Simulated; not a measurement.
# Ge8Tb4Pt4, a composed functional: a self-consistent calculation at fixed positions

Program: an electronic-structure code (development build), plane waves with its own PAW datasets. The cell matches entry 1526081 of the Crystallography Open Database, at 1.001 times its volume per atom.

## Input

Lengths are in Å, energies in eV and positions fractional. Keys for the starting density, mixing and convergence are left out.

```yaml
crystal:
  lattice:
    - [-2.16785366, 8.16371471, 4.36021697]
    - [2.16785366, -8.16371471, 4.36021697]
    - [2.16785366, 8.16371471, -4.36021697]
  atoms:
    - { symbol: Ge, position: [0.5868, 0.0, 0.5868] }
    - { symbol: Ge, position: [0.4132, 0.0, 0.4132] }
    - { symbol: Ge, position: [0.6514, 0.8531, 0.7983] }
    - { symbol: Ge, position: [0.0548, 0.8531, 0.2017] }
    - { symbol: Ge, position: [0.3486, 0.1469, 0.2017] }
    - { symbol: Ge, position: [0.9452, 0.1469, 0.7983] }
    - { symbol: Tb, position: [0.248, 0.248, 0.0] }
    - { symbol: Tb, position: [0.752, 0.752, 0.0] }
    - { symbol: Pt, position: [0.4053, 0.7556, 0.6497] }
    - { symbol: Pt, position: [0.1059, 0.7556, 0.3503] }
    - { symbol: Pt, position: [0.5947, 0.2444, 0.3503] }
    - { symbol: Pt, position: [0.8941, 0.2444, 0.6497] }
    - { symbol: Ge, position: [0.0748, 0.5, 0.5748] }
    - { symbol: Ge, position: [0.9252, 0.5, 0.4252] }
    - { symbol: Tb, position: [0.6926, 0.5, 0.1926] }
    - { symbol: Tb, position: [0.3074, 0.5, 0.8074] }
kpoints:
  mp_grid: { grid: [3, 5, 4], shift: [0.0, 0.0, 0.5] }
magnetization:
  spin_polarized: false
scf:
  occupations: { method: cold, width: 0.0737 }
hamiltonian:
  pseudopotentials: { kind: paw }
  xc: { exchange: r2scan, correlation: pbesol }
basis:
  ecutwfc: 500
```

## Result

- Free energy: -124531.8835 eV per cell, -7783.2427 eV per atom (its zero depends on the PAW datasets)
- Energy extrapolated to zero smearing: -124531.8818 eV per cell
- Valence electrons: 260
- k-points at the start of the run: 30 (the crystal's symmetry wasn't imposed)
- Spin: not polarised

Electrons near each atom are the smooth valence density's integral over a sphere (radii in Å: Ge 1.40, Tb 1.40, Pt 1.40). The spheres may overlap, only waves up to 11 Å⁻¹ are summed, and the values aren't ionic charges.

| Atom | Electrons |
|---|---|
| Ge 1 | 13.42 |
| Ge 2 | 13.42 |
| Ge 3 | 13.22 |
| Ge 4 | 13.23 |
| Ge 5 | 13.22 |
| Ge 6 | 13.23 |
| Tb 7 | 16.65 |
| Tb 8 | 16.65 |
| Pt 9 | 17.35 |
| Pt 10 | 17.35 |
| Pt 11 | 17.35 |
| Pt 12 | 17.35 |
| Ge 13 | 13.08 |
| Ge 14 | 13.08 |
| Tb 15 | 16.94 |
| Tb 16 | 16.94 |

Long-wave Fourier components of the smooth valence density, as its integral over the cell times exp(-iG·r), in electrons:

| h k l | d, Å | Re | Im |
|---|---|---|---|
| 1 -1 1 | 8.164 | -27.3 | 0.00 |
| 0 1 -1 | 7.692 | -2.83 | 0.00 |
| 1 0 0 | 7.692 | -2.83 | 0.00 |
| 1 -2 2 | 4.617 | 11.7 | 0.00 |
| 2 -1 1 | 4.617 | 11.7 | 0.00 |
| 1 1 -1 | 4.360 | -22.3 | 0.00 |
| 0 0 1 | 4.191 | -20.1 | 0.00 |
| 1 -1 0 | 4.191 | -20.1 | 0.00 |
| 2 -2 2 | 4.082 | -16.8 | 0.00 |
| 0 1 0 | 3.882 | 1.41 | 0.00 |
| 1 0 -1 | 3.882 | 1.42 | 0.00 |
| 0 2 -2 | 3.846 | 1.33 | 0.00 |
| 2 0 0 | 3.846 | 1.34 | 0.00 |
| 0 1 -2 | 3.506 | -4.39 | 0.00 |

This state isn't known to be the ground state.
